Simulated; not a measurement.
# Ge2Lu2Au2, PBE: a self-consistent calculation at fixed positions

Program: an electronic-structure code (development build), plane waves with its own PAW datasets. The cell is strained, with displaced atoms. It was generated, and needn't be a real material.

## Input

Lengths are in Å, energies in eV and positions fractional. Keys for the starting density, mixing and convergence are left out.

```yaml
crystal:
  lattice:
    - [4.445906, -0.002601, -0.014627]
    - [-2.225206, 3.979509, -0.005712]
    - [-0.02377, -0.024442, 7.352636]
  atoms:
    - { symbol: Ge, position: [0.277611, 0.71943, 0.305918] }
    - { symbol: Ge, position: [0.702515, 0.415517, 0.786905] }
    - { symbol: Lu, position: [0.001825, 0.956326, 0.994761] }
    - { symbol: Lu, position: [0.05093, 0.029814, 0.538293] }
    - { symbol: Au, position: [0.334091, 0.659956, 0.693294] }
    - { symbol: Au, position: [0.719707, 0.417143, 0.150248] }
kpoints:
  mp_grid: { grid: [5, 5, 3], shift: [0.0, 0.5, 0.5] }
magnetization:
  spin_polarized: false
scf:
  occupations: { method: fermi_dirac }
  lower_state_search: "off"
hamiltonian:
  pseudopotentials: { kind: paw }
  xc: pbe
basis:
  ecutwfc: 420
```

## Result

- Free energy: -64355.6425 eV per cell, -10725.9404 eV per atom (its zero depends on the PAW datasets)
- Energy extrapolated to zero smearing: -64355.6233 eV per cell
- Valence electrons: 116
- k-points at the start of the run: 38
- Spin: not polarised

Electrons near each atom are the smooth valence density's integral over a sphere (radii in Å: Ge 1.40, Lu 1.40, Au 1.40). The spheres may overlap, only waves up to 11 Å⁻¹ are summed, and the values aren't ionic charges.

| Atom | Electrons |
|---|---|
| Ge 1 | 12.96 |
| Ge 2 | 13.17 |
| Lu 3 | 23.05 |
| Lu 4 | 22.91 |
| Au 5 | 18.07 |
| Au 6 | 18.08 |

Long-wave Fourier components of the smooth valence density, as the integral over the cell of the density times exp(-iG·r), in electrons:

| h k l | d, Å | Re | Im |
|---|---|---|---|
| 0 0 1 | 7.352 | 3.31 | 8.88 |
| 0 1 0 | 3.978 | 6.50 | 12.0 |
| 1 -1 0 | 3.883 | 14.2 | -15.7 |
| 1 0 0 | 3.879 | 23.1 | -5.04 |
| 0 0 2 | 3.676 | 3.50 | -17.7 |
| 0 1 -1 | 3.509 | -5.34 | -4.76 |
| 0 1 1 | 3.489 | -5.75 | -3.40 |
| 1 0 -1 | 3.444 | -0.77 | 23.4 |
| 1 -1 -1 | 3.437 | 9.13 | -27.3 |
| 1 -1 1 | 3.430 | -4.33 | -8.15 |
| 1 0 1 | 3.418 | 5.16 | 22.0 |
| 0 1 -2 | 2.709 | 49.4 | -7.58 |
| 0 1 2 | 2.691 | 40.1 | -4.57 |
| 1 0 -2 | 2.680 | 34.1 | 0.96 |

This state isn't known to be the ground state.
